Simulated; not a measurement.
# AgSn, PBE: a self-consistent calculation at fixed positions

Program: an electronic-structure code (development build), plane waves with its own PAW datasets. The system is an isolated atom, molecule or cluster in a periodic box.

## Input

Lengths are in Å, energies in eV and positions fractional. Keys for the starting density, mixing and convergence are left out.

```yaml
crystal:
  lattice:
    - [6.008622, 0.0, 0.0]
    - [0.0, 7.393106, 0.0]
    - [0.0, 0.0, 8.673369]
  atoms:
    - { symbol: Ag, position: [0.83959, 0.981665, 0.215233] }
    - { symbol: Sn, position: [0.856847, 0.70264, 0.89071] }
kpoints:
  mp_grid: { grid: [1, 1, 1], shift: [0.0, 0.0, 0.0] }
magnetization:
  spin_polarized: false
scf:
  occupations: { method: fermi_dirac }
  lower_state_search: "off"
hamiltonian:
  pseudopotentials: { kind: paw }
  xc: pbe
basis:
  ecutwfc: 420
```

## Result

- Free energy: -13610.1251 eV per cell, -6805.0626 eV per atom (its zero depends on the PAW datasets)
- Energy extrapolated to zero smearing: -13610.0180 eV per cell
- Valence electrons: 33
- k-points at the start of the run: 1
- Spin: not polarised

Electrons near each atom are the smooth valence density's integral over a sphere (radii in Å: Ag 1.40, Sn 1.40). The spheres may overlap, only waves up to 11 Å⁻¹ are summed, and the values aren't ionic charges.

| Atom | Electrons |
|---|---|
| Ag 1 | 17.81 |
| Sn 2 | 11.92 |

Long-wave Fourier components of the smooth valence density, as its integral over the cell times exp(-iG·r), in electrons:

| h k l | d, Å | Re | Im |
|---|---|---|---|
| 0 0 1 | 8.673 | 13.9 | -9.59 |
| 0 1 0 | 7.393 | 14.0 | 13.9 |
| 1 0 0 | 6.009 | 16.5 | 23.7 |
| 0 1 1 | 5.627 | -3.86 | -9.45 |
| 0 1 -1 | 5.627 | 6.10 | 27.3 |
| 1 0 1 | 4.939 | 15.0 | 5.67 |
| 1 0 -1 | 4.939 | -0.61 | 13.7 |
| 1 1 0 | 4.663 | -3.23 | 18.2 |
| 1 -1 0 | 4.663 | 16.1 | 3.41 |
| 0 0 2 | 4.337 | -12.0 | 3.36 |
| 1 1 1 | 4.107 | 5.12 | -6.45 |
| 1 1 -1 | 4.107 | -16.8 | 18.2 |
| 1 -1 1 | 4.107 | 23.2 | -9.50 |
| 1 -1 -1 | 4.107 | -10.2 | 1.81 |

This state isn't known to be the ground state.
